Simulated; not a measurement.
# Br6Sc2, PBE: a self-consistent calculation at fixed positions

Program: an electronic-structure code (development build), plane waves with its own PAW datasets. The cell is a known structure type with other elements put in, then strained and with its atoms displaced. It was generated, and needn't be a real material.

## Input

Lengths are in Å, energies in eV and positions fractional. Keys for the starting density, mixing and convergence are left out.

```yaml
crystal:
  lattice:
    - [3.439624, 5.932382, 0.038932]
    - [-3.395936, 5.907158, 0.016078]
    - [0.006654, -3.917029, 6.319818]
  atoms:
    - { symbol: Br, position: [0.069536, 0.459077, 0.236582] }
    - { symbol: Br, position: [0.760717, 0.065977, 0.2479] }
    - { symbol: Br, position: [0.41266, 0.736555, 0.230656] }
    - { symbol: Br, position: [0.938515, 0.567318, 0.749049] }
    - { symbol: Br, position: [0.243527, 0.934378, 0.736973] }
    - { symbol: Br, position: [0.593069, 0.248905, 0.751661] }
    - { symbol: Sc, position: [0.312522, 0.359954, 0.97249] }
    - { symbol: Sc, position: [0.694788, 0.654293, 0.025904] }
kpoints:
  mp_grid: { grid: [3, 3, 3], shift: [0.0, 0.0, 0.0] }
magnetization:
  spin_polarized: false
scf:
  occupations: { method: fermi_dirac }
  lower_state_search: "off"
hamiltonian:
  pseudopotentials: { kind: paw }
  xc: pbe
basis:
  ecutwfc: 420
```

## Result

- Free energy: -20983.7766 eV per cell, -2622.9721 eV per atom (its zero depends on the PAW datasets)
- Energy extrapolated to zero smearing: -20983.7766 eV per cell
- Valence electrons: 64
- k-points at the start of the run: 14
- Spin: not polarised

Electrons near each atom are the smooth valence density's integral over a sphere (radii in Å: Br 1.40, Sc 1.40). The spheres may overlap, only waves up to 11 Å⁻¹ are summed, and the values aren't ionic charges.

| Atom | Electrons |
|---|---|
| Br 1 | 6.16 |
| Br 2 | 6.05 |
| Br 3 | 6.10 |
| Br 4 | 6.11 |
| Br 5 | 6.04 |
| Br 6 | 6.07 |
| Sc 7 | 9.45 |
| Sc 8 | 9.46 |

Long-wave Fourier components of the smooth valence density, as its integral over the cell times exp(-iG·r), in electrons:

| h k l | d, Å | Re | Im |
|---|---|---|---|
| 0 0 1 | 6.338 | 19.1 | 0.21 |
| 1 0 0 | 5.685 | -5.01 | 0.05 |
| 1 1 -1 | 5.637 | -8.45 | 1.05 |
| 0 1 0 | 5.634 | -11.2 | 1.28 |
| 1 1 0 | 5.046 | -8.53 | 1.82 |
| 0 1 -1 | 5.016 | -15.8 | 0.16 |
| 1 0 -1 | 5.013 | -9.63 | 0.20 |
| 1 0 1 | 3.730 | -2.28 | 0.09 |
| 0 1 1 | 3.700 | -5.12 | 1.03 |
| 1 1 -2 | 3.690 | -2.01 | -0.66 |
| 2 1 -1 | 3.429 | 3.71 | -0.31 |
| 1 -1 0 | 3.418 | 2.02 | 0.24 |
| 1 2 -1 | 3.407 | 3.06 | -1.01 |
| 1 1 1 | 3.213 | -7.83 | 0.35 |

This state isn't known to be the ground state.
